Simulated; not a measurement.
# O6K4C2, LDA: a self-consistent calculation at fixed positions

Program: an electronic-structure code (development build), plane waves with its own PAW datasets. The cell is a slab in vacuum. It was generated, and needn't be a real material.

## Input

Lengths are in Å, energies in eV and positions fractional. Keys for the starting density, mixing and convergence are left out.

```yaml
crystal:
  lattice:
    - [8.711466, 0.0, 0.0]
    - [-1.267494, 5.443115, 0.0]
    - [0.0, 0.0, 19.85624168]
  atoms:
    - { symbol: O, position: [0.316341, 0.762491, 0.42807698] }
    - { symbol: O, position: [0.900082, 0.025094, 0.4910258] }
    - { symbol: K, position: [0.887205, 0.543639, 0.46785624] }
    - { symbol: K, position: [0.323496, 0.271664, 0.44398857] }
    - { symbol: O, position: [0.537665, 0.533628, 0.53725947] }
    - { symbol: O, position: [0.487273, 0.095845, 0.55948731] }
    - { symbol: O, position: [0.992412, 0.874185, 0.57192302] }
    - { symbol: O, position: [0.03427, 0.284869, 0.55848526] }
    - { symbol: K, position: [0.608309, 0.864138, 0.44987175] }
    - { symbol: K, position: [0.263312, 0.720646, 0.56006926] }
    - { symbol: C, position: [0.533714, 0.340903, 0.57143017] }
    - { symbol: C, position: [0.987503, 0.070308, 0.54183496] }
kpoints:
  mp_grid: { grid: [2, 4, 1], shift: [0.0, 0.0, 0.0] }
magnetization:
  spin_polarized: false
scf:
  occupations: { method: fermi_dirac, width: 0.0108 }
  lower_state_search: "off"
hamiltonian:
  pseudopotentials: { kind: paw }
  xc: lda
efield:
  axis: 3
  dipole_correction: true
basis:
  ecutwfc: 420
```

## Result

- Free energy: -9799.6337 eV per cell, -816.6361 eV per atom (its zero depends on the PAW datasets)
- Energy extrapolated to zero smearing: -9799.6301 eV per cell
- Valence electrons: 80
- k-points at the start of the run: 6
- Spin: not polarised

Electrons near each atom are the smooth valence density's integral over a sphere (radii in Å: O 0.95, K 1.40, C 1.06). The spheres may overlap, only waves up to 11 Å⁻¹ are summed, and the values aren't ionic charges.

| Atom | Electrons |
|---|---|
| O 1 | 5.39 |
| O 2 | 5.96 |
| K 3 | 7.82 |
| K 4 | 7.82 |
| O 5 | 5.84 |
| O 6 | 5.69 |
| O 7 | 5.92 |
| O 8 | 5.98 |
| K 9 | 7.89 |
| K 10 | 7.86 |
| C 11 | 4.76 |
| C 12 | 6.52 |

Long-wave Fourier components of the smooth valence density, as the integral over the cell of the density times exp(-iG·r), in electrons:

| h k l | d, Å | Re | Im |
|---|---|---|---|
| 0 0 1 | 19.856 | -74.6 | 3.95 |
| 0 0 2 | 9.928 | 59.6 | -6.94 |
| 1 0 0 | 8.485 | -1.73 | -6.22 |
| 1 0 1 | 7.802 | 1.61 | 8.14 |
| 1 0 -1 | 7.802 | 0.83 | 1.77 |
| 0 0 3 | 6.619 | -38.6 | 8.28 |
| 1 0 2 | 6.450 | -0.88 | -7.01 |
| 1 0 -2 | 6.450 | 1.16 | 3.96 |
| 0 1 0 | 5.443 | 4.71 | 5.04 |
| 0 1 1 | 5.250 | -2.05 | -3.58 |
| 0 1 -1 | 5.250 | -6.46 | -5.37 |
| 1 0 3 | 5.219 | -0.01 | 3.21 |
| 1 0 -3 | 5.219 | -3.96 | -9.37 |
| 1 -1 0 | 5.142 | 3.08 | 3.66 |

This state isn't known to be the ground state.
